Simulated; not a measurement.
# Mg4Na4Sb4, PBE: a self-consistent calculation at fixed positions

Program: an electronic-structure code (development build), plane waves with its own PAW datasets. The cell is a slab in vacuum. It was generated, and needn't be a real material.

## Input

Lengths are in Å, energies in eV and positions fractional. Keys for the starting density, mixing and convergence are left out.

```yaml
crystal:
  lattice:
    - [4.762595, 0.0, 0.0]
    - [0.073908, 7.621059, 0.0]
    - [0.0, 0.0, 24.09051267]
  atoms:
    - { symbol: Mg, position: [0.01224, 0.001249, 0.36542532] }
    - { symbol: Mg, position: [0.021326, 0.009073, 0.55580852] }
    - { symbol: Mg, position: [0.48176, 0.991679, 0.45491143] }
    - { symbol: Mg, position: [0.501851, 0.003909, 0.64492712] }
    - { symbol: Na, position: [0.027327, 0.621062, 0.46564197] }
    - { symbol: Na, position: [0.98674, 0.605229, 0.64353365] }
    - { symbol: Na, position: [0.550663, 0.335597, 0.352836] }
    - { symbol: Na, position: [0.487753, 0.347879, 0.55021345] }
    - { symbol: Sb, position: [0.006048, 0.241527, 0.45226139] }
    - { symbol: Sb, position: [0.023913, 0.228843, 0.64716401] }
    - { symbol: Sb, position: [0.488012, 0.795656, 0.35748416] }
    - { symbol: Sb, position: [0.512866, 0.758059, 0.55397664] }
kpoints:
  mp_grid: { grid: [4, 3, 1], shift: [0.5, 0.5, 0.0] }
magnetization:
  spin_polarized: false
scf:
  occupations: { method: methfessel_paxton, width: 0.0488 }
  lower_state_search: "off"
hamiltonian:
  pseudopotentials: { kind: paw }
  xc: pbe
efield:
  axis: 3
  dipole_correction: true
  amplitude: 0.217
basis:
  ecutwfc: 420
```

## Result

- Free energy: -39582.5169 eV per cell, -3298.5431 eV per atom (its zero depends on the PAW datasets)
- Energy extrapolated to zero smearing: -39582.5169 eV per cell
- Valence electrons: 136
- k-points at the start of the run: 6
- Spin: not polarised

Electrons near each atom are the smooth valence density's integral over a sphere (radii in Å: Mg 1.40, Na 1.40, Sb 1.40). The spheres may overlap, only waves up to 11 Å⁻¹ are summed, and the values aren't ionic charges.

| Atom | Electrons |
|---|---|
| Mg 1 | 8.91 |
| Mg 2 | 8.88 |
| Mg 3 | 8.89 |
| Mg 4 | 8.82 |
| Na 5 | 8.23 |
| Na 6 | 8.22 |
| Na 7 | 8.15 |
| Na 8 | 8.23 |
| Sb 9 | 13.19 |
| Sb 10 | 13.16 |
| Sb 11 | 13.13 |
| Sb 12 | 13.17 |

Long-wave Fourier components of the smooth valence density, as its integral over the cell times exp(-iG·r), in electrons:

| h k l | d, Å | Re | Im |
|---|---|---|---|
| 0 0 1 | 24.090 | -106 | 2.51 |
| 0 0 2 | 12.045 | 38.7 | -3.06 |
| 0 0 3 | 8.030 | 18.7 | 1.65 |
| 0 1 0 | 7.621 | 22.4 | -3.90 |
| 0 1 1 | 7.266 | -9.95 | -0.23 |
| 0 1 -1 | 7.266 | -23.8 | 4.94 |
| 0 1 2 | 6.440 | -0.58 | 4.53 |
| 0 1 -2 | 6.440 | 9.17 | -3.03 |
| 0 0 4 | 6.023 | -33.0 | -0.07 |
| 0 1 3 | 5.528 | 0.79 | -5.23 |
| 0 1 -3 | 5.528 | 13.2 | 0.45 |
| 0 0 5 | 4.818 | 9.09 | -0.24 |
| 1 0 0 | 4.762 | 0.20 | -3.74 |
| 0 1 4 | 4.725 | 7.00 | 1.25 |

This state isn't known to be the ground state.
